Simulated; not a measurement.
# Al2W2O8, a composed functional: a self-consistent calculation at fixed positions

Program: an electronic-structure code (development build), plane waves with its own PAW datasets. The cell is strained, with displaced atoms. It was generated, and needn't be a real material.

## Input

Lengths are in Å, energies in eV and positions fractional. Keys for the starting density, mixing and convergence are left out.

```yaml
crystal:
  lattice:
    - [4.650427, 2.834362, -0.041231]
    - [4.520464, -2.627764, -0.059387]
    - [0.233829, -0.010306, -4.572677]
  atoms:
    - { symbol: Al, position: [0.260255, 0.245587, 0.529676] }
    - { symbol: Al, position: [0.732414, 0.738621, 0.46966] }
    - { symbol: W, position: [0.774284, 0.24176, 0.986847] }
    - { symbol: W, position: [0.212316, 0.773645, 0.002982] }
    - { symbol: O, position: [0.385212, 0.922757, 0.697216] }
    - { symbol: O, position: [0.067026, 0.61515, 0.328743] }
    - { symbol: O, position: [0.590152, 0.113296, 0.280537] }
    - { symbol: O, position: [0.894562, 0.408483, 0.693482] }
    - { symbol: O, position: [0.109253, 0.125814, 0.221381] }
    - { symbol: O, position: [0.899086, 0.875609, 0.781506] }
    - { symbol: O, position: [0.377816, 0.400805, 0.79391] }
    - { symbol: O, position: [0.564745, 0.594321, 0.205715] }
kpoints:
  mp_grid: { grid: [4, 4, 4], shift: [0.0, 0.5, 0.0] }
magnetization:
  spin_polarized: false
scf:
  occupations: { method: fermi_dirac }
  lower_state_search: "off"
hamiltonian:
  pseudopotentials: { kind: paw }
  xc: { exchange: r2scan, correlation: pbesol }
basis:
  ecutwfc: 500
```

## Result

- Free energy: -26474.6683 eV per cell, -2206.2224 eV per atom (its zero depends on the PAW datasets)
- Energy extrapolated to zero smearing: -26474.6680 eV per cell
- Valence electrons: 82
- k-points at the start of the run: 32
- Spin: not polarised

Electrons near each atom are the smooth valence density's integral over a sphere (radii in Å: Al 1.40, W 1.40, O 0.95). The spheres may overlap, only waves up to 11 Å⁻¹ are summed, and the values aren't ionic charges.

| Atom | Electrons |
|---|---|
| Al 1 | 4.73 |
| Al 2 | 4.16 |
| W 3 | 13.56 |
| W 4 | 13.48 |
| O 5 | 6.00 |
| O 6 | 5.97 |
| O 7 | 5.92 |
| O 8 | 6.02 |
| O 9 | 5.87 |
| O 10 | 5.91 |
| O 11 | 5.89 |
| O 12 | 5.94 |

Long-wave Fourier components of the smooth valence density, as its integral over the cell times exp(-iG·r), in electrons:

| h k l | d, Å | Re | Im |
|---|---|---|---|
| 1 0 0 | 4.786 | 3.98 | -1.29 |
| 0 1 0 | 4.593 | 1.10 | -0.68 |
| 1 1 0 | 4.573 | 15.1 | 0.43 |
| 0 0 1 | 4.570 | 15.2 | 0.70 |
| 1 0 1 | 3.349 | 0.91 | 1.57 |
| 1 1 1 | 3.338 | 19.7 | -0.54 |
| 0 1 1 | 3.302 | 1.58 | -0.82 |
| 1 0 -1 | 3.263 | 1.22 | -1.07 |
| 0 1 -1 | 3.181 | 2.09 | -0.75 |
| 1 1 -1 | 3.136 | 20.1 | 1.13 |
| 1 -1 0 | 2.729 | -11.5 | -3.20 |
| 2 1 0 | 2.716 | -0.06 | 1.24 |
| 1 2 0 | 2.610 | -2.96 | 0.24 |
| 2 0 0 | 2.393 | 0.26 | 1.37 |

This state isn't known to be the ground state.
